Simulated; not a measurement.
# Ir2F8Na4, PBEsol: a self-consistent calculation at fixed positions

Program: an electronic-structure code (development build), plane waves with its own PAW datasets. The cell is a known structure type with other elements put in, at an estimated volume. It was generated, and needn't be a real material.

## Input

Lengths are in Å, energies in eV and positions fractional. Keys for the starting density, mixing and convergence are left out.

```yaml
crystal:
  lattice:
    - [3.266588, 0.0, 0.0]
    - [0.0, 9.368819, 0.0]
    - [-0.243779, 0.0, 5.605993]
  atoms:
    - { symbol: Ir, position: [0.0, 0.0, 0.0] }
    - { symbol: Ir, position: [0.0, 0.5, 0.5] }
    - { symbol: F, position: [0.5671, 0.45, 0.268] }
    - { symbol: F, position: [0.4329, 0.95, 0.232] }
    - { symbol: F, position: [0.4329, 0.55, 0.732] }
    - { symbol: F, position: [0.5671, 0.05, 0.768] }
    - { symbol: Na, position: [0.5137, 0.1825, 0.423] }
    - { symbol: Na, position: [0.4863, 0.6825, 0.077] }
    - { symbol: Na, position: [0.4863, 0.8175, 0.577] }
    - { symbol: Na, position: [0.5137, 0.3175, 0.923] }
    - { symbol: F, position: [0.0073, 0.1881, 0.1283] }
    - { symbol: F, position: [0.9927, 0.6881, 0.3717] }
    - { symbol: F, position: [0.9927, 0.8119, 0.8717] }
    - { symbol: F, position: [0.0073, 0.3119, 0.6283] }
kpoints:
  mp_grid: { grid: [6, 2, 3], shift: [0.0, 0.0, 0.0] }
magnetization:
  spin_polarized: false
scf:
  occupations: { method: fermi_dirac }
  lower_state_search: "off"
hamiltonian:
  pseudopotentials: { kind: paw }
  xc: pbesol
basis:
  ecutwfc: 420
```

## Result

- Free energy: -35905.5632 eV per cell, -2564.6831 eV per atom (its zero depends on the PAW datasets)
- Energy extrapolated to zero smearing: -35905.4578 eV per cell
- Valence electrons: 126
- k-points at the start of the run: 20
- Spin: not polarised

Electrons near each atom are the smooth valence density's integral over a sphere (radii in Å: Ir 1.40, F 0.96, Na 1.40). The spheres may overlap, only waves up to 11 Å⁻¹ are summed, and the values aren't ionic charges.

| Atom | Electrons |
|---|---|
| Ir 1 | 16.63 |
| Ir 2 | 16.63 |
| F 3 | 6.75 |
| F 4 | 6.75 |
| F 5 | 6.75 |
| F 6 | 6.75 |
| Na 7 | 8.40 |
| Na 8 | 8.40 |
| Na 9 | 8.40 |
| Na 10 | 8.40 |
| F 11 | 6.79 |
| F 12 | 6.79 |
| F 13 | 6.79 |
| F 14 | 6.79 |

Long-wave Fourier components of the smooth valence density, as its integral over the cell times exp(-iG·r), in electrons:

| h k l | d, Å | Re | Im |
|---|---|---|---|
| 0 1 1 | 4.811 | 25.3 | 0.00 |
| 0 1 -1 | 4.811 | 25.3 | 0.00 |
| 0 2 0 | 4.684 | 8.86 | 0.00 |
| 0 2 1 | 3.595 | -8.03 | 0.00 |
| 0 2 -1 | 3.595 | 8.03 | 0.00 |
| 1 0 0 | 3.264 | -3.98 | 0.00 |
| 1 1 0 | 3.082 | 3.95 | 0.00 |
| 1 -1 0 | 3.082 | -3.95 | 0.00 |
| 0 0 2 | 2.803 | 11.7 | 0.00 |
| 1 1 -1 | 2.749 | 38.7 | 0.00 |
| 1 -1 -1 | 2.749 | 38.7 | 0.00 |
| 0 3 1 | 2.728 | 27.9 | 0.00 |
| 0 3 -1 | 2.728 | 27.9 | 0.00 |
| 0 1 2 | 2.685 | 1.53 | 0.00 |

This state isn't known to be the ground state.
